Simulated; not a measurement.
# Ti2Ge2V, PBE: a self-consistent calculation at fixed positions

Program: an electronic-structure code (development build), plane waves with its own PAW datasets. The cell is a crystal's, with a point defect. It was generated, and needn't be a real material.

## Input

Lengths are in Å, energies in eV and positions fractional. Keys for the starting density, mixing and convergence are left out.

```yaml
crystal:
  lattice:
    - [3.547561, 0.009503, 0.001364]
    - [0.009503, 3.582474, -0.023317]
    - [0.002601, -0.044455, 6.894784]
  atoms:
    - { symbol: Ti, position: [0.735818, 0.233835, 0.003583] }
    - { symbol: Ti, position: [0.251178, 0.762392, 0.00531] }
    - { symbol: Ge, position: [0.270243, 0.252194, 0.211257] }
    - { symbol: Ge, position: [0.751443, 0.744614, 0.77134] }
    - { symbol: V, position: [0.239284, 0.259122, 0.65977] }
kpoints:
  mp_grid: { grid: [5, 5, 3], shift: [0.5, 0.5, 0.5] }
magnetization:
  spin_polarized: false
scf:
  occupations: { method: fermi_dirac }
  lower_state_search: "off"
hamiltonian:
  pseudopotentials: { kind: paw }
  xc: pbe
basis:
  ecutwfc: 420
```

## Result

- Free energy: -16497.3768 eV per cell, -3299.4754 eV per atom (its zero depends on the PAW datasets)
- Energy extrapolated to zero smearing: -16497.2664 eV per cell
- Valence electrons: 65
- k-points at the start of the run: 38
- Spin: not polarised

Electrons near each atom are the smooth valence density's integral over a sphere (radii in Å: Ti 1.40, Ge 1.40, V 1.40). The spheres may overlap, only waves up to 11 Å⁻¹ are summed, and the values aren't ionic charges.

| Atom | Electrons |
|---|---|
| Ti 1 | 11.92 |
| Ti 2 | 11.88 |
| Ge 3 | 13.56 |
| Ge 4 | 13.60 |
| V 5 | 11.97 |

Long-wave Fourier components of the smooth valence density, as its integral over the cell times exp(-iG·r), in electrons:

| h k l | d, Å | Re | Im |
|---|---|---|---|
| 0 0 1 | 6.894 | 20.1 | 9.56 |
| 0 1 0 | 3.582 | 0.46 | -9.23 |
| 1 0 0 | 3.547 | -1.46 | -9.12 |
| 0 0 2 | 3.447 | -6.93 | -11.1 |
| 0 1 -1 | 3.196 | 13.8 | 4.09 |
| 0 1 1 | 3.162 | -10.6 | 2.71 |
| 1 0 1 | 3.155 | -13.6 | 5.22 |
| 1 0 -1 | 3.153 | 10.9 | 1.50 |
| 1 1 0 | 2.527 | -12.1 | 1.60 |
| 1 -1 0 | 2.514 | 11.9 | -0.83 |
| 0 1 -2 | 2.500 | 14.5 | 2.10 |
| 1 0 2 | 2.473 | -12.8 | 2.45 |
| 1 0 -2 | 2.471 | 12.9 | 2.11 |
| 0 1 2 | 2.468 | -11.0 | 2.67 |

This state isn't known to be the ground state.
